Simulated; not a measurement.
# Lu2Cl2O4H4, a composed functional: a self-consistent calculation at fixed positions

Program: an electronic-structure code (development build), plane waves with its own PAW datasets. The cell is strained, with displaced atoms. It was generated, and needn't be a real material.

## Input

Lengths are in Å, energies in eV and positions fractional. Keys for the starting density, mixing and convergence are left out.

```yaml
crystal:
  lattice:
    - [6.221059, -0.05069, 0.063452]
    - [-0.028799, 3.499223, -0.034814]
    - [-1.631525, -0.048908, 6.333616]
  atoms:
    - { symbol: Lu, position: [0.276668, 0.25451, 0.10935] }
    - { symbol: Lu, position: [0.72983, 0.754141, 0.881978] }
    - { symbol: Cl, position: [0.235863, 0.776378, 0.438975] }
    - { symbol: Cl, position: [0.772747, 0.247188, 0.556664] }
    - { symbol: O, position: [0.109573, 0.762843, 0.912237] }
    - { symbol: O, position: [0.893532, 0.237308, 0.082644] }
    - { symbol: H, position: [0.130881, 0.774365, 0.763924] }
    - { symbol: H, position: [0.869893, 0.232032, 0.235837] }
    - { symbol: O, position: [0.532875, 0.7651, 0.148258] }
    - { symbol: O, position: [0.46814, 0.254952, 0.849669] }
    - { symbol: H, position: [0.651384, 0.764798, 0.297535] }
    - { symbol: H, position: [0.363701, 0.236717, 0.703247] }
kpoints:
  mp_grid: { grid: [3, 5, 3], shift: [0.5, 0.5, 0.0] }
magnetization:
  spin_polarized: false
scf:
  occupations: { method: gaussian, width: 0.1014 }
  lower_state_search: "off"
hamiltonian:
  pseudopotentials: { kind: paw }
  xc: { exchange: r2scan, correlation: pbesol }
basis:
  ecutwfc: 500
```

## Result

- Free energy: -34044.6815 eV per cell, -2837.0568 eV per atom (its zero depends on the PAW datasets)
- Energy extrapolated to zero smearing: -34044.6815 eV per cell
- Valence electrons: 92
- k-points at the start of the run: 23
- Spin: not polarised

Electrons near each atom are the smooth valence density's integral over a sphere (radii in Å: Lu 1.40, Cl 1.28, O 0.95, H 0.66). The spheres may overlap, only waves up to 11 Å⁻¹ are summed, and the values aren't ionic charges.

| Atom | Electrons |
|---|---|
| Lu 1 | 22.88 |
| Lu 2 | 22.86 |
| Cl 3 | 6.30 |
| Cl 4 | 6.30 |
| O 5 | 5.93 |
| O 6 | 5.89 |
| H 7 | 0.94 |
| H 8 | 0.86 |
| O 9 | 5.85 |
| O 10 | 5.89 |
| H 11 | 0.82 |
| H 12 | 0.93 |

Long-wave Fourier components of the smooth valence density, as its integral over the cell times exp(-iG·r), in electrons:

| h k l | d, Å | Re | Im |
|---|---|---|---|
| 0 0 1 | 6.349 | 38.8 | 0.96 |
| 1 0 0 | 6.039 | -7.33 | 0.07 |
| 1 0 -1 | 5.018 | 19.3 | -1.17 |
| 1 0 1 | 3.930 | -26.0 | -0.14 |
| 0 1 0 | 3.498 | 2.11 | -0.08 |
| 0 0 2 | 3.175 | 10.5 | 0.55 |
| 1 0 -2 | 3.137 | 28.6 | -2.26 |
| 0 1 -1 | 3.090 | 17.6 | -0.54 |
| 1 -1 0 | 3.055 | 23.7 | -0.01 |
| 0 1 1 | 3.039 | -17.2 | -0.62 |
| 2 0 -1 | 3.022 | -19.4 | 1.58 |
| 2 0 0 | 3.020 | -29.8 | 1.64 |
| 1 1 0 | 3.000 | -22.7 | 1.02 |
| 1 -1 -1 | 2.872 | 19.0 | -0.47 |

This state isn't known to be the ground state.
